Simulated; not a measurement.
# Rh4B4, PBE: a self-consistent calculation at fixed positions

Program: an electronic-structure code (development build), plane waves with its own PAW datasets. The cell is a known structure type with other elements put in, then strained and with its atoms displaced. It was generated, and needn't be a real material.

## Input

Lengths are in Å, energies in eV and positions fractional. Keys for the starting density, mixing and convergence are left out.

```yaml
crystal:
  lattice:
    - [4.128019, -0.040715, 0.090237]
    - [-0.040538, 4.079047, 0.006893]
    - [2.049058, -0.011733, 4.47962]
  atoms:
    - { symbol: Rh, position: [0.185905, 0.86771, 0.118771] }
    - { symbol: Rh, position: [0.281585, 0.341434, 0.426136] }
    - { symbol: Rh, position: [0.83912, 0.15939, 0.869842] }
    - { symbol: Rh, position: [0.728768, 0.631681, 0.570901] }
    - { symbol: B, position: [0.228877, 0.827006, 0.638836] }
    - { symbol: B, position: [0.279154, 0.396174, 0.895336] }
    - { symbol: B, position: [0.816064, 0.156743, 0.409939] }
    - { symbol: B, position: [0.680369, 0.602887, 0.105665] }
kpoints:
  mp_grid: { grid: [5, 5, 4], shift: [0.5, 0.5, 0.0] }
magnetization:
  spin_polarized: false
scf:
  occupations: { method: fermi_dirac }
  lower_state_search: "off"
hamiltonian:
  pseudopotentials: { kind: paw }
  xc: pbe
basis:
  ecutwfc: 420
```

## Result

- Free energy: -26231.8133 eV per cell, -3278.9767 eV per atom (its zero depends on the PAW datasets)
- Energy extrapolated to zero smearing: -26231.7569 eV per cell
- Valence electrons: 80
- k-points at the start of the run: 51
- Spin: not polarised

Electrons near each atom are the smooth valence density's integral over a sphere (radii in Å: Rh 1.40, B 1.15). The spheres may overlap, only waves up to 11 Å⁻¹ are summed, and the values aren't ionic charges.

| Atom | Electrons |
|---|---|
| Rh 1 | 17.07 |
| Rh 2 | 17.40 |
| Rh 3 | 17.20 |
| Rh 4 | 17.29 |
| B 5 | 3.07 |
| B 6 | 3.05 |
| B 7 | 3.29 |
| B 8 | 2.99 |

Long-wave Fourier components of the smooth valence density, as its integral over the cell times exp(-iG·r), in electrons:

| h k l | d, Å | Re | Im |
|---|---|---|---|
| 0 0 1 | 4.434 | -4.98 | 0.91 |
| 0 1 0 | 4.078 | -1.21 | -2.64 |
| 1 0 1 | 3.769 | -11.8 | 0.17 |
| 1 0 0 | 3.716 | 7.28 | -1.04 |
| 0 1 1 | 3.008 | 22.3 | -0.37 |
| 0 1 -1 | 2.996 | 14.3 | 1.88 |
| 1 -1 1 | 2.791 | -27.6 | -0.29 |
| 1 -1 0 | 2.774 | 9.38 | -1.51 |
| 1 1 1 | 2.746 | 26.6 | -0.27 |
| 1 1 0 | 2.720 | 7.25 | -4.19 |
| 1 0 2 | 2.425 | -3.54 | 0.88 |
| 1 0 -1 | 2.382 | 23.2 | -2.48 |
| 0 0 2 | 2.217 | 10.0 | 0.15 |
| 1 -1 2 | 2.092 | -11.9 | -0.85 |

This state isn't known to be the ground state.
